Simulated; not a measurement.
# Sn2Er2Pt4, a composed functional: a self-consistent calculation at fixed positions

Program: an electronic-structure code (development build), plane waves with its own PAW datasets. The cell is strained, with displaced atoms. It was generated, and needn't be a real material.

## Input

Lengths are in Å, energies in eV and positions fractional. Keys for the starting density, mixing and convergence are left out.

```yaml
crystal:
  lattice:
    - [2.242902, 3.899721, -0.011877]
    - [-2.264702, 3.912307, 0.005331]
    - [-0.034197, -0.007511, 8.9779]
  atoms:
    - { symbol: Sn, position: [0.025692, 0.984141, 0.002798] }
    - { symbol: Sn, position: [0.010395, 0.011405, 0.504542] }
    - { symbol: Er, position: [0.345812, 0.333029, 0.248873] }
    - { symbol: Er, position: [0.654248, 0.67423, 0.745613] }
    - { symbol: Pt, position: [0.335244, 0.341691, 0.594624] }
    - { symbol: Pt, position: [0.662997, 0.67442, 0.09563] }
    - { symbol: Pt, position: [0.354922, 0.315157, 0.907456] }
    - { symbol: Pt, position: [0.674836, 0.668063, 0.412778] }
kpoints:
  mp_grid: { grid: [5, 5, 2], shift: [0.0, 0.5, 0.5] }
magnetization:
  spin_polarized: false
scf:
  occupations: { method: fermi_dirac }
  lower_state_search: "off"
hamiltonian:
  pseudopotentials: { kind: paw }
  xc: { exchange: slater, correlation: lyp }
basis:
  ecutwfc: 420
```

## Result

- Free energy: -83749.1842 eV per cell, -10468.6480 eV per atom (its zero depends on the PAW datasets)
- Energy extrapolated to zero smearing: -83748.5752 eV per cell
- Valence electrons: 144
- k-points at the start of the run: 25
- Spin: not polarised

Electrons near each atom are the smooth valence density's integral over a sphere (radii in Å: Sn 1.40, Er 1.40, Pt 1.40). The spheres may overlap, only waves up to 11 Å⁻¹ are summed, and the values aren't ionic charges.

| Atom | Electrons |
|---|---|
| Sn 1 | 12.45 |
| Sn 2 | 12.46 |
| Er 3 | 20.07 |
| Er 4 | 20.09 |
| Pt 5 | 17.07 |
| Pt 6 | 17.06 |
| Pt 7 | 17.05 |
| Pt 8 | 17.05 |

Long-wave Fourier components of the smooth valence density, as its integral over the cell times exp(-iG·r), in electrons:

| h k l | d, Å | Re | Im |
|---|---|---|---|
| 0 0 1 | 8.978 | -0.78 | 0.53 |
| 0 0 2 | 4.489 | 8.19 | -2.98 |
| 0 1 0 | 3.914 | -21.5 | 0.70 |
| 1 1 0 | 3.906 | -22.1 | -0.48 |
| 1 0 0 | 3.895 | -27.2 | -0.97 |
| 0 1 1 | 3.595 | -1.84 | 0.72 |
| 1 1 -1 | 3.584 | -4.59 | 0.87 |
| 1 0 -1 | 3.583 | 1.65 | -0.37 |
| 0 1 -1 | 3.580 | 6.18 | -0.56 |
| 1 1 1 | 3.579 | 5.18 | 1.49 |
| 1 0 1 | 3.563 | -4.74 | -2.43 |
| 0 0 3 | 2.993 | -0.37 | 0.22 |
| 0 1 2 | 2.958 | 23.5 | 1.48 |
| 1 0 -2 | 2.953 | 23.6 | -0.68 |

This state isn't known to be the ground state.
